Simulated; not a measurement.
# Ge2Lu6, PBE: a self-consistent calculation at fixed positions

Program: an electronic-structure code (development build), plane waves with its own PAW datasets. The cell is a known structure type with other elements put in, at an estimated volume. It was generated, and needn't be a real material.

## Input

Lengths are in Å, energies in eV and positions fractional. Keys for the starting density, mixing and convergence are left out.

```yaml
crystal:
  lattice:
    - [5.737891, 0.0, 0.0]
    - [0.0, 5.737891, 0.0]
    - [0.0, 0.0, 5.737891]
  atoms:
    - { symbol: Ge, position: [0.0, 0.0, 0.0] }
    - { symbol: Ge, position: [0.5, 0.5, 0.5] }
    - { symbol: Lu, position: [0.25, 0.0, 0.5] }
    - { symbol: Lu, position: [0.5, 0.75, 0.0] }
    - { symbol: Lu, position: [0.75, 0.0, 0.5] }
    - { symbol: Lu, position: [0.5, 0.25, 0.0] }
    - { symbol: Lu, position: [0.0, 0.5, 0.75] }
    - { symbol: Lu, position: [0.0, 0.5, 0.25] }
kpoints:
  mp_grid: { grid: [3, 3, 3], shift: [0.5, 0.5, 0.5] }
magnetization:
  spin_polarized: false
scf:
  occupations: { method: cold, width: 0.0582 }
  lower_state_search: "off"
hamiltonian:
  pseudopotentials: { kind: paw }
  xc: pbe
basis:
  ecutwfc: 420
```

## Result

- Free energy: -96986.1392 eV per cell, -12123.2674 eV per atom (its zero depends on the PAW datasets)
- Energy extrapolated to zero smearing: -96986.1333 eV per cell
- Valence electrons: 178
- k-points at the start of the run: 4
- Spin: not polarised

Electrons near each atom are the smooth valence density's integral over a sphere (radii in Å: Ge 1.40, Lu 1.40). The spheres may overlap, only waves up to 11 Å⁻¹ are summed, and the values aren't ionic charges.

| Atom | Electrons |
|---|---|
| Ge 1 | 12.91 |
| Ge 2 | 12.91 |
| Lu 3 | 22.97 |
| Lu 4 | 22.97 |
| Lu 5 | 22.97 |
| Lu 6 | 22.97 |
| Lu 7 | 22.97 |
| Lu 8 | 22.97 |

Long-wave Fourier components of the smooth valence density, as its integral over the cell times exp(-iG·r), in electrons:

| h k l | d, Å | Re | Im |
|---|---|---|---|
| 0 1 1 | 4.057 | -17.4 | 0.00 |
| 0 1 -1 | 4.057 | -17.4 | 0.00 |
| 1 0 1 | 4.057 | -17.4 | 0.00 |
| 1 0 -1 | 4.057 | -17.4 | 0.00 |
| 1 1 0 | 4.057 | -17.4 | 0.00 |
| 1 -1 0 | 4.057 | -17.4 | 0.00 |
| 0 0 2 | 2.869 | 52.7 | 0.00 |
| 0 2 0 | 2.869 | 52.7 | 0.00 |
| 2 0 0 | 2.869 | 52.7 | 0.00 |
| 0 1 2 | 2.566 | 61.8 | 0.00 |
| 0 1 -2 | 2.566 | 61.8 | 0.00 |
| 0 2 1 | 2.566 | -61.8 | 0.00 |
| 0 2 -1 | 2.566 | -61.8 | 0.00 |
| 1 0 2 | 2.566 | -61.8 | 0.00 |

This state isn't known to be the ground state.
